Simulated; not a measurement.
# Zn6Al4, a composed functional: a self-consistent calculation at fixed positions

Program: an electronic-structure code (development build), plane waves with its own PAW datasets. The cell is a known structure type with other elements put in, at an estimated volume. It was generated, and needn't be a real material.

## Input

Lengths are in Å, energies in eV and positions fractional. Keys for the starting density, mixing and convergence are left out.

```yaml
crystal:
  lattice:
    - [5.483732, 0.0, 0.0]
    - [0.0, 5.483732, 0.0]
    - [0.0, 0.0, 5.483732]
  atoms:
    - { symbol: Zn, position: [0.0, 0.5, 0.5] }
    - { symbol: Zn, position: [0.0, 0.5, 0.0] }
    - { symbol: Zn, position: [0.5, 0.0, 0.5] }
    - { symbol: Zn, position: [0.0, 0.0, 0.5] }
    - { symbol: Zn, position: [0.5, 0.0, 0.0] }
    - { symbol: Zn, position: [0.5, 0.5, 0.0] }
    - { symbol: Al, position: [0.25, 0.25, 0.25] }
    - { symbol: Al, position: [0.25, 0.75, 0.75] }
    - { symbol: Al, position: [0.75, 0.75, 0.25] }
    - { symbol: Al, position: [0.75, 0.25, 0.75] }
kpoints:
  mp_grid: { grid: [4, 4, 4], shift: [0.5, 0.5, 0.5] }
magnetization:
  spin_polarized: false
scf:
  occupations: { method: fermi_dirac }
  lower_state_search: "off"
hamiltonian:
  pseudopotentials: { kind: paw }
  xc: { exchange: slater, correlation: pbe }
basis:
  ecutwfc: 420
```

## Result

- Free energy: -21272.1753 eV per cell, -2127.2175 eV per atom (its zero depends on the PAW datasets)
- Energy extrapolated to zero smearing: -21272.0904 eV per cell
- Valence electrons: 84
- k-points at the start of the run: 4
- Spin: not polarised

Electrons near each atom are the smooth valence density's integral over a sphere (radii in Å: Zn 1.40, Al 1.40). The spheres may overlap, only waves up to 11 Å⁻¹ are summed, and the values aren't ionic charges.

| Atom | Electrons |
|---|---|
| Zn 1 | 11.65 |
| Zn 2 | 11.65 |
| Zn 3 | 11.65 |
| Zn 4 | 11.65 |
| Zn 5 | 11.65 |
| Zn 6 | 11.65 |
| Al 7 | 2.45 |
| Al 8 | 2.45 |
| Al 9 | 2.45 |
| Al 10 | 2.45 |

Long-wave Fourier components of the smooth valence density, as its integral over the cell times exp(-iG·r), in electrons:

| h k l | d, Å | Re | Im |
|---|---|---|---|
| 0 1 1 | 3.878 | -19.0 | 0.00 |
| 0 1 -1 | 3.878 | -19.0 | 0.00 |
| 1 0 1 | 3.878 | -19.0 | 0.00 |
| 1 0 -1 | 3.878 | -19.0 | 0.00 |
| 1 1 0 | 3.878 | -19.0 | 0.00 |
| 1 -1 0 | 3.878 | -19.0 | 0.00 |
| 1 1 1 | 3.166 | 0.00 | 2.31 |
| 1 1 -1 | 3.166 | 0.00 | -2.31 |
| 1 -1 1 | 3.166 | 0.00 | -2.31 |
| 1 -1 -1 | 3.166 | 0.00 | 2.31 |
| 0 0 2 | 2.742 | 46.4 | 0.00 |
| 0 2 0 | 2.742 | 46.4 | 0.00 |
| 2 0 0 | 2.742 | 46.4 | 0.00 |
| 1 1 2 | 2.239 | -13.6 | 0.00 |

This state isn't known to be the ground state.
